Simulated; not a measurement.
# Hg2Ti2H5, ωPBEh: a self-consistent calculation at fixed positions

Program: an electronic-structure code (development build), plane waves with its own PAW datasets. The cell is a known structure type with other elements put in, at an estimated volume. It was generated, and needn't be a real material.

## Input

Lengths are in Å, energies in eV and positions fractional. Keys for the starting density, mixing and convergence are left out.

```yaml
crystal:
  lattice:
    - [0.0, 3.466858, 0.0]
    - [5.138554, -1.733429, 0.0]
    - [1.134597, 0.0, -6.238341]
  atoms:
    - { symbol: Hg, position: [0.59851, 0.19702, 0.15188] }
    - { symbol: Hg, position: [0.40149, 0.80298, 0.84812] }
    - { symbol: Ti, position: [0.85249, 0.70498, 0.41151] }
    - { symbol: Ti, position: [0.14751, 0.29502, 0.58849] }
    - { symbol: H, position: [0.678, 0.356, 0.5203] }
    - { symbol: H, position: [0.322, 0.644, 0.4797] }
    - { symbol: H, position: [0.0, 0.0, 0.5] }
    - { symbol: H, position: [0.8762, 0.7524, 0.1633] }
    - { symbol: H, position: [0.1238, 0.2476, 0.8367] }
kpoints:
  mp_grid: { grid: [4, 2, 2], shift: [0, 0, 0] }
magnetization:
  spin_polarized: false
scf:
  occupations: { method: fermi_dirac, width: 0.0908 }
hamiltonian:
  pseudopotentials: { kind: paw }
  xc: wpbeh
total_charge: 1
basis:
  ecutwfc: 420
```

## Result

The hybrid ran on the mesh above. Its free energy and density were then corrected to a 6×4×3 mesh, by adding the change that a PBE run showed between the two meshes.

- Free energy: -32697.9248 eV per cell, -3633.1028 eV per atom (its zero depends on the PAW datasets)
- Valence electrons: 68
- k-points at the start of the run: 12
- Spin: not polarised

Electrons near each atom are the smooth valence density's integral over a sphere (radii in Å: Hg 1.40, Ti 1.40, H 0.66). The spheres may overlap, only waves up to 11 Å⁻¹ are summed, and the values aren't ionic charges.

| Atom | Electrons |
|---|---|
| Hg 1 | 18.37 |
| Hg 2 | 18.37 |
| Ti 3 | 11.11 |
| Ti 4 | 11.11 |
| H 5 | 0.77 |
| H 6 | 0.77 |
| H 7 | 0.77 |
| H 8 | 0.72 |
| H 9 | 0.72 |

Long-wave Fourier components of the smooth valence density, as its integral over the cell times exp(-iG·r), in electrons:

| h k l | d, Å | Re | Im |
|---|---|---|---|
| 0 0 1 | 6.238 | 1.08 | 0.00 |
| 0 1 0 | 5.056 | 5.30 | 0.00 |
| 0 1 1 | 4.324 | -2.91 | 0.00 |
| 0 1 -1 | 3.623 | 21.7 | 0.00 |
| 1 0 0 | 3.279 | -11.4 | 0.00 |
| 1 -1 0 | 3.279 | -11.4 | 0.00 |
| 0 0 2 | 3.119 | -0.54 | 0.00 |
| 1 0 1 | 2.975 | -0.04 | 0.00 |
| 1 -1 -1 | 2.975 | -0.04 | 0.00 |
| 0 1 2 | 2.896 | -37.2 | 0.00 |
| 1 0 -1 | 2.836 | -35.6 | 0.00 |
| 1 -1 1 | 2.836 | -35.6 | 0.00 |
| 0 2 0 | 2.528 | -27.9 | 0.00 |
| 0 2 1 | 2.504 | -16.2 | 0.00 |

This state isn't known to be the ground state.
